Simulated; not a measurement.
# Br8PdZn2Rb2, r2SCAN: a self-consistent calculation at fixed positions

Program: an electronic-structure code (development build), plane waves with its own PAW datasets. The cell is a known structure type with other elements put in, at an estimated volume. It was generated, and needn't be a real material.

## Input

Lengths are in Å, energies in eV and positions fractional. Keys for the starting density, mixing and convergence are left out.

```yaml
crystal:
  lattice:
    - [5.775033, 3.458101, 0.0]
    - [5.775033, -3.458101, 0.0]
    - [3.332407, 0.0, -9.410419]
  atoms:
    - { symbol: Br, position: [0.9144, 0.9144, 0.695] }
    - { symbol: Br, position: [0.0856, 0.0856, 0.305] }
    - { symbol: Pd, position: [0.0, 0.0, 0.0] }
    - { symbol: Br, position: [0.3484, 0.3484, 0.4979] }
    - { symbol: Br, position: [0.6516, 0.6516, 0.5021] }
    - { symbol: Br, position: [0.8968, 0.373, 0.8663] }
    - { symbol: Br, position: [0.627, 0.1032, 0.1337] }
    - { symbol: Br, position: [0.1032, 0.627, 0.1337] }
    - { symbol: Br, position: [0.373, 0.8968, 0.8663] }
    - { symbol: Zn, position: [0.1321, 0.1321, 0.6074] }
    - { symbol: Zn, position: [0.8679, 0.8679, 0.3926] }
    - { symbol: Rb, position: [0.3973, 0.3973, 0.8335] }
    - { symbol: Rb, position: [0.6027, 0.6027, 0.1665] }
kpoints:
  mp_grid: { grid: [3, 3, 2], shift: [0.5, 0.5, 0.5] }
magnetization:
  spin_polarized: false
scf:
  occupations: { method: fermi_dirac }
  lower_state_search: "off"
hamiltonian:
  pseudopotentials: { kind: paw }
  xc: r2scan
basis:
  ecutwfc: 500
```

## Result

- Free energy: -42550.2939 eV per cell, -3273.0995 eV per atom (its zero depends on the PAW datasets)
- Energy extrapolated to zero smearing: -42550.2939 eV per cell
- Valence electrons: 116
- k-points at the start of the run: 6
- Spin: not polarised

Electrons near each atom are the smooth valence density's integral over a sphere (radii in Å: Br 1.40, Pd 1.40, Zn 1.40, Rb 1.40). The spheres may overlap, only waves up to 11 Å⁻¹ are summed, and the values aren't ionic charges.

| Atom | Electrons |
|---|---|
| Br 1 | 6.09 |
| Br 2 | 6.09 |
| Pd 3 | 17.60 |
| Br 4 | 6.09 |
| Br 5 | 6.09 |
| Br 6 | 6.21 |
| Br 7 | 6.21 |
| Br 8 | 6.21 |
| Br 9 | 6.21 |
| Zn 10 | 10.96 |
| Zn 11 | 10.96 |
| Rb 12 | 7.47 |
| Rb 13 | 7.47 |

Long-wave Fourier components of the smooth valence density, as its integral over the cell times exp(-iG·r), in electrons:

| h k l | d, Å | Re | Im |
|---|---|---|---|
| 0 0 1 | 9.410 | 7.44 | 0.00 |
| 0 1 0 | 5.838 | 23.1 | 0.00 |
| 1 0 0 | 5.838 | 23.1 | 0.00 |
| 1 1 1 | 5.590 | 27.9 | 0.00 |
| 1 1 0 | 5.444 | 16.3 | 0.00 |
| 0 1 1 | 5.414 | 15.2 | 0.00 |
| 1 0 1 | 5.414 | 15.2 | 0.00 |
| 0 0 2 | 4.705 | 13.1 | 0.00 |
| 0 1 -1 | 4.605 | -8.93 | 0.00 |
| 1 0 -1 | 4.605 | -8.93 | 0.00 |
| 1 1 2 | 4.350 | 0.56 | 0.00 |
| 1 1 -1 | 4.150 | 8.90 | 0.00 |
| 0 1 2 | 4.033 | 6.54 | 0.00 |
| 1 0 2 | 4.033 | 6.54 | 0.00 |

This state isn't known to be the ground state.
